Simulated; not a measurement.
# NiO, r2SCAN +U: a self-consistent calculation at fixed positions

Program: an electronic-structure code (development build), plane waves with its own PAW datasets. The cell is a known structure type with other elements put in, at an estimated volume. It was generated, and needn't be a real material.

## Input

Lengths are in Å, energies in eV and positions fractional. Keys for the starting density, mixing and convergence are left out.

```yaml
crystal:
  lattice:
    - [0.0, 2.10057, 2.10057]
    - [2.10057, 0.0, 2.10057]
    - [2.10057, 2.10057, 0.0]
  atoms:
    - { symbol: Ni, position: [0.0, 0.0, 0.0] }
    - { symbol: O, position: [0.5, 0.5, 0.5] }
kpoints:
  mp_grid: { grid: [7, 7, 7], shift: [0.0, 0.0, 0.0] }
magnetization:
  spin_polarized: false
scf:
  occupations: { method: fermi_dirac }
  lower_state_search: "off"
hamiltonian:
  pseudopotentials: { kind: paw }
  xc: r2scan
  hubbard:
    projectors: all-electron-ortho-atomic
    sites: [{ species: Ni, l: d, u_eff: 3.1 }]
basis:
  ecutwfc: 500
```

## Result

- Free energy: -6411.0826 eV per cell, -3205.5413 eV per atom (its zero depends on the PAW datasets)
- Energy extrapolated to zero smearing: -6411.0561 eV per cell
- Valence electrons: 24
- k-points at the start of the run: 20
- Spin: not polarised

Electrons near each atom are the smooth valence density's integral over a sphere (radii in Å: Ni 1.38, O 0.95). The spheres may overlap, only waves up to 11 Å⁻¹ are summed, and the values aren't ionic charges.

| Atom | Electrons |
|---|---|
| Ni 1 | 17.66 |
| O 2 | 5.64 |

Eigenvalues of the Hubbard occupation matrices (for one spin):

- Ni 1 3d: 0.65 0.65 0.99 0.99 0.99

Long-wave Fourier components of the smooth valence density, as its integral over the cell times exp(-iG·r), in electrons:

| h k l | d, Å | Re | Im |
|---|---|---|---|
| 0 0 1 | 2.425 | 8.36 | 0.00 |
| 0 1 0 | 2.425 | 8.36 | 0.00 |
| 1 0 0 | 2.425 | 8.36 | 0.00 |
| 1 1 1 | 2.425 | 8.36 | 0.00 |
| 0 1 1 | 2.101 | 14.2 | 0.00 |
| 1 0 1 | 2.101 | 14.2 | 0.00 |
| 1 1 0 | 2.101 | 14.2 | 0.00 |
| 0 1 -1 | 1.485 | 9.56 | 0.00 |
| 1 0 -1 | 1.485 | 9.56 | 0.00 |
| 1 1 2 | 1.485 | 9.56 | 0.00 |
| 1 2 1 | 1.485 | 9.56 | 0.00 |
| 1 -1 0 | 1.485 | 9.56 | 0.00 |
| 2 1 1 | 1.485 | 9.56 | 0.00 |
| 0 1 2 | 1.267 | 5.08 | 0.00 |

This state isn't known to be the ground state.
